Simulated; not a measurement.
# O8K4As4, PBE: a self-consistent calculation at fixed positions

Program: an electronic-structure code (development build), plane waves with its own PAW datasets. The cell is strained, with displaced atoms. It was generated, and needn't be a real material.

## Input

Lengths are in Å, energies in eV and positions fractional. Keys for the starting density, mixing and convergence are left out.

```yaml
crystal:
  lattice:
    - [7.183874, -0.010204, 0.061678]
    - [-0.010673, 7.545093, 0.035263]
    - [0.046505, 0.025418, 5.408771]
  atoms:
    - { symbol: O, position: [0.281414, 0.058494, 0.25397] }
    - { symbol: O, position: [0.717502, 0.944274, 0.74471] }
    - { symbol: O, position: [0.284878, 0.444248, 0.752535] }
    - { symbol: O, position: [0.715599, 0.554014, 0.249023] }
    - { symbol: K, position: [0.36013, 0.397949, 0.248571] }
    - { symbol: K, position: [0.634089, 0.598756, 0.756144] }
    - { symbol: K, position: [0.365176, 0.092853, 0.750171] }
    - { symbol: K, position: [0.633352, 0.905913, 0.25032] }
    - { symbol: O, position: [0.26313, 0.751697, 0.003177] }
    - { symbol: O, position: [0.738924, 0.249506, 0.495745] }
    - { symbol: O, position: [0.737189, 0.250317, 0.997427] }
    - { symbol: O, position: [0.262523, 0.75007, 0.496848] }
    - { symbol: As, position: [0.137781, 0.871388, 0.245678] }
    - { symbol: As, position: [0.857502, 0.122906, 0.748805] }
    - { symbol: As, position: [0.140786, 0.626007, 0.750635] }
    - { symbol: As, position: [0.858116, 0.372147, 0.246606] }
kpoints:
  mp_grid: { grid: [3, 3, 4], shift: [0.5, 0.0, 0.0] }
magnetization:
  spin_polarized: false
scf:
  occupations: { method: fermi_dirac }
  lower_state_search: "off"
hamiltonian:
  pseudopotentials: { kind: paw }
  xc: pbe
basis:
  ecutwfc: 420
```

## Result

- Free energy: -30119.8961 eV per cell, -1882.4935 eV per atom (its zero depends on the PAW datasets)
- Energy extrapolated to zero smearing: -30119.8961 eV per cell
- Valence electrons: 144
- k-points at the start of the run: 19
- Spin: not polarised

Electrons near each atom are the smooth valence density's integral over a sphere (radii in Å: O 0.95, K 1.40, As 1.40). The spheres may overlap, only waves up to 11 Å⁻¹ are summed, and the values aren't ionic charges.

| Atom | Electrons |
|---|---|
| O 1 | 5.70 |
| O 2 | 5.76 |
| O 3 | 5.72 |
| O 4 | 5.72 |
| K 5 | 7.86 |
| K 6 | 7.86 |
| K 7 | 7.85 |
| K 8 | 7.85 |
| O 9 | 5.73 |
| O 10 | 5.74 |
| O 11 | 5.73 |
| O 12 | 5.72 |
| As 13 | 15.04 |
| As 14 | 15.18 |
| As 15 | 15.01 |
| As 16 | 15.16 |

Long-wave Fourier components of the smooth valence density, as the integral over the cell of the density times exp(-iG·r), in electrons:

| h k l | d, Å | Re | Im |
|---|---|---|---|
| 0 1 0 | 7.545 | 0.54 | -0.02 |
| 1 0 0 | 7.183 | 7.26 | 0.08 |
| 0 0 1 | 5.408 | 0.71 | -0.31 |
| 1 -1 0 | 5.210 | -30.0 | 0.14 |
| 1 1 0 | 5.195 | 29.9 | 0.64 |
| 0 1 1 | 4.415 | -1.29 | 0.43 |
| 0 1 -1 | 4.376 | -0.12 | -0.01 |
| 1 0 1 | 4.357 | -0.11 | -0.48 |
| 1 0 -1 | 4.285 | 0.34 | 0.24 |
| 1 1 1 | 3.782 | -27.6 | -0.55 |
| 0 2 0 | 3.772 | 3.01 | 0.14 |
| 1 -1 1 | 3.763 | -28.3 | -0.28 |
| 1 -1 -1 | 3.741 | 28.2 | -0.85 |
| 1 1 -1 | 3.711 | 28.2 | -0.30 |

This state isn't known to be the ground state.
